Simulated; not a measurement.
# FeO3Ba, HSE06: a self-consistent calculation at fixed positions

Program: an electronic-structure code (development build), plane waves with its own PAW datasets. The cell is strained, with displaced atoms. It was generated, and needn't be a real material.

## Input

Lengths are in Å, energies in eV and positions fractional. Keys for the starting density, mixing and convergence are left out.

```yaml
crystal:
  lattice:
    - [4.119856, 0.038814, 0.100226]
    - [0.038814, 4.086727, 0.036447]
    - [0.100226, 0.036447, 4.060351]
  atoms:
    - { symbol: Fe, position: [0.522654, 0.54443, 0.52536], spin: 4.0 }
    - { symbol: O, position: [0.485822, 0.460076, 0.021311] }
    - { symbol: O, position: [0.025513, 0.497277, 0.500122] }
    - { symbol: O, position: [0.499054, 0.971329, 0.522074] }
    - { symbol: Ba, position: [0.986567, 0.984701, 0.994039] }
kpoints:
  mp_grid: { grid: [3, 3, 3], shift: [0, 0, 0] }
magnetization:
  spin_polarized: true
scf:
  occupations: { method: fermi_dirac }
hamiltonian:
  pseudopotentials: { kind: paw }
  xc: hse06
basis:
  ecutwfc: 420
```

## Result

The hybrid ran on the mesh above. Its free energy and density were then corrected to a 5×5×5 mesh, by adding the change that a PBE run showed between the two meshes.

- Free energy: -12136.6176 eV per cell, -2427.3235 eV per atom (its zero depends on the PAW datasets)
- Valence electrons: 44
- k-points at the start of the run: 14
- Spin: collinear
- Total spin moment of the cell: about 4.0 μB

Electrons near each atom are the smooth valence density's integral over a sphere (radii in Å: Fe 1.40, O 0.95, Ba 1.40). The spheres may overlap, only waves up to 11 Å⁻¹ are summed, and the values aren't ionic charges. The spin moments are the program's own, from other spheres that don't overlap.

| Atom | Electrons | Spin moment, μB |
|---|---|---|
| Fe 1 | 15.90 | 3.39 |
| O 2 | 5.61 | -0.01 |
| O 3 | 5.61 | -0.04 |
| O 4 | 5.68 | 0.12 |
| Ba 5 | 7.38 | 0.00 |

Long-wave Fourier components of the smooth valence density, as its integral over the cell times exp(-iG·r), in electrons:

| h k l | d, Å | Re | Im |
|---|---|---|---|
| 1 0 0 | 4.116 | -12.5 | 0.93 |
| 0 1 0 | 4.086 | -12.1 | 3.62 |
| 0 0 1 | 4.056 | -12.4 | 2.25 |
| 1 0 1 | 2.962 | 9.33 | -2.54 |
| 1 1 0 | 2.926 | 8.60 | -2.65 |
| 0 1 1 | 2.904 | 8.63 | -4.89 |
| 1 -1 0 | 2.873 | 9.56 | 2.32 |
| 0 1 -1 | 2.854 | 9.97 | -4.09 |
| 1 0 -1 | 2.821 | 9.49 | 0.68 |
| 1 1 1 | 2.428 | 5.21 | 6.27 |
| 1 -1 1 | 2.369 | 3.08 | -2.65 |
| 1 1 -1 | 2.322 | 2.95 | 5.05 |
| 1 -1 -1 | 2.321 | 3.62 | -3.75 |
| 2 0 0 | 2.058 | 18.4 | -2.64 |

This state isn't known to be the ground state. A hybrid can settle in a wrong state on a partly filled d or f shell, so these values are doubtful.
